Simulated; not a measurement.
# SrInHSi, r2SCAN: a self-consistent calculation at fixed positions

Program: an electronic-structure code (development build), plane waves with its own PAW datasets. The cell is a known structure type with other elements put in, at an estimated volume, with no exact symmetry. It was generated, and needn't be a real material.

## Input

Lengths are in Å, energies in eV and positions fractional. Keys for the starting density, mixing and convergence are left out.

```yaml
crystal:
  lattice:
    - [2.08074415, 3.73599173, -0.01391852]
    - [-2.24819957, 3.83267143, -0.04573602]
    - [0.03800373, -0.04113895, 5.21598744]
  atoms:
    - { symbol: Sr, position: [0.995357, 0.00902, 0.984896] }
    - { symbol: In, position: [0.668753, 0.674582, 0.537278] }
    - { symbol: H, position: [0.677526, 0.674722, 0.902272] }
    - { symbol: Si, position: [0.329315, 0.334707, 0.449101] }
kpoints:
  mp_grid: { grid: [5, 5, 4], shift: [0.5, 0.5, 0.0] }
magnetization:
  spin_polarized: false
scf:
  occupations: { method: fermi_dirac }
  lower_state_search: "off"
hamiltonian:
  pseudopotentials: { kind: paw }
  xc: r2scan
basis:
  ecutwfc: 500
```

## Result

- Free energy: -9823.4470 eV per cell, -2455.8617 eV per atom (its zero depends on the PAW datasets)
- Energy extrapolated to zero smearing: -9823.4469 eV per cell
- Valence electrons: 28
- k-points at the start of the run: 51
- Spin: not polarised

Electrons near each atom are the smooth valence density's integral over a sphere (radii in Å: Sr 1.40, In 1.40, H 0.66, Si 1.40). The spheres may overlap, only waves up to 11 Å⁻¹ are summed, and the values aren't ionic charges.

| Atom | Electrons |
|---|---|
| Sr 1 | 7.99 |
| In 2 | 11.71 |
| H 3 | 0.68 |
| Si 4 | 3.35 |

Long-wave Fourier components of the smooth valence density, as its integral over the cell times exp(-iG·r), in electrons:

| h k l | d, Å | Re | Im |
|---|---|---|---|
| 0 0 1 | 5.215 | -4.86 | 2.79 |
| 0 1 0 | 3.828 | 0.31 | 6.81 |
| 1 1 0 | 3.781 | -0.71 | -6.70 |
| 1 0 0 | 3.685 | 0.07 | 7.04 |
| 0 1 -1 | 3.116 | 10.9 | -5.11 |
| 1 1 -1 | 3.084 | 6.89 | 5.29 |
| 0 1 1 | 3.057 | 6.07 | -5.79 |
| 1 1 1 | 3.039 | 11.1 | 4.06 |
| 1 0 1 | 3.016 | 6.18 | -5.27 |
| 1 0 -1 | 3.003 | 10.6 | -4.40 |
| 0 0 2 | 2.608 | 10.4 | -1.30 |
| 1 2 0 | 2.221 | 9.08 | -0.96 |
| 0 1 -2 | 2.176 | -1.25 | 2.85 |
| 1 -1 0 | 2.163 | 8.65 | 0.44 |

This state isn't known to be the ground state.
